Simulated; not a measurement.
# Bi2Pt2, a composed functional: a self-consistent calculation at fixed positions

Program: an electronic-structure code (development build), plane waves with its own PAW datasets. The cell is a known structure type with other elements put in, at an estimated volume. It was generated, and needn't be a real material.

## Input

Lengths are in Å, energies in eV and positions fractional. Keys for the starting density, mixing and convergence are left out.

```yaml
crystal:
  lattice:
    - [4.792512, 0.0, 0.0]
    - [0.0, 4.792512, 0.0]
    - [0.0, 0.0, 4.101573]
  atoms:
    - { symbol: Bi, position: [0.5, 0.5, 0.0] }
    - { symbol: Pt, position: [0.0, 0.5, 0.5] }
    - { symbol: Pt, position: [0.5, 0.0, 0.5] }
    - { symbol: Bi, position: [0.0, 0.0, 0.0] }
kpoints:
  mp_grid: { grid: [4, 4, 5], shift: [0.5, 0.5, 0.0] }
magnetization:
  spin_polarized: false
scf:
  occupations: { method: fermi_dirac }
  lower_state_search: "off"
hamiltonian:
  pseudopotentials: { kind: paw }
  xc:
    exchange: { pbe: { weight: 1.0, kappa: 0.985, mu: 0.176 } }
    correlation: pbesol
basis:
  ecutwfc: 420
```

## Result

- Free energy: -49627.1827 eV per cell, -12406.7957 eV per atom (its zero depends on the PAW datasets)
- Energy extrapolated to zero smearing: -49627.1174 eV per cell
- Valence electrons: 66
- k-points at the start of the run: 9
- Spin: not polarised

Electrons near each atom are the smooth valence density's integral over a sphere (radii in Å: Bi 1.40, Pt 1.40). The spheres may overlap, only waves up to 11 Å⁻¹ are summed, and the values aren't ionic charges.

| Atom | Electrons |
|---|---|
| Bi 1 | 12.70 |
| Pt 2 | 16.75 |
| Pt 3 | 16.75 |
| Bi 4 | 12.70 |

Long-wave Fourier components of the smooth valence density, as its integral over the cell times exp(-iG·r), in electrons:

| h k l | d, Å | Re | Im |
|---|---|---|---|
| 0 0 1 | 4.102 | -6.73 | 0.00 |
| 1 1 0 | 3.389 | -6.43 | 0.00 |
| 1 -1 0 | 3.389 | -6.43 | 0.00 |
| 1 1 1 | 2.612 | 32.1 | 0.00 |
| 1 1 -1 | 2.612 | 32.1 | 0.00 |
| 1 -1 1 | 2.612 | 32.1 | 0.00 |
| 1 -1 -1 | 2.612 | 32.1 | 0.00 |
| 0 2 0 | 2.396 | 28.7 | 0.00 |
| 2 0 0 | 2.396 | 28.7 | 0.00 |
| 0 2 1 | 2.069 | -4.13 | 0.00 |
| 0 2 -1 | 2.069 | -4.13 | 0.00 |
| 2 0 1 | 2.069 | -4.13 | 0.00 |
| 2 0 -1 | 2.069 | -4.13 | 0.00 |
| 0 0 2 | 2.051 | 22.5 | 0.00 |

This state isn't known to be the ground state.
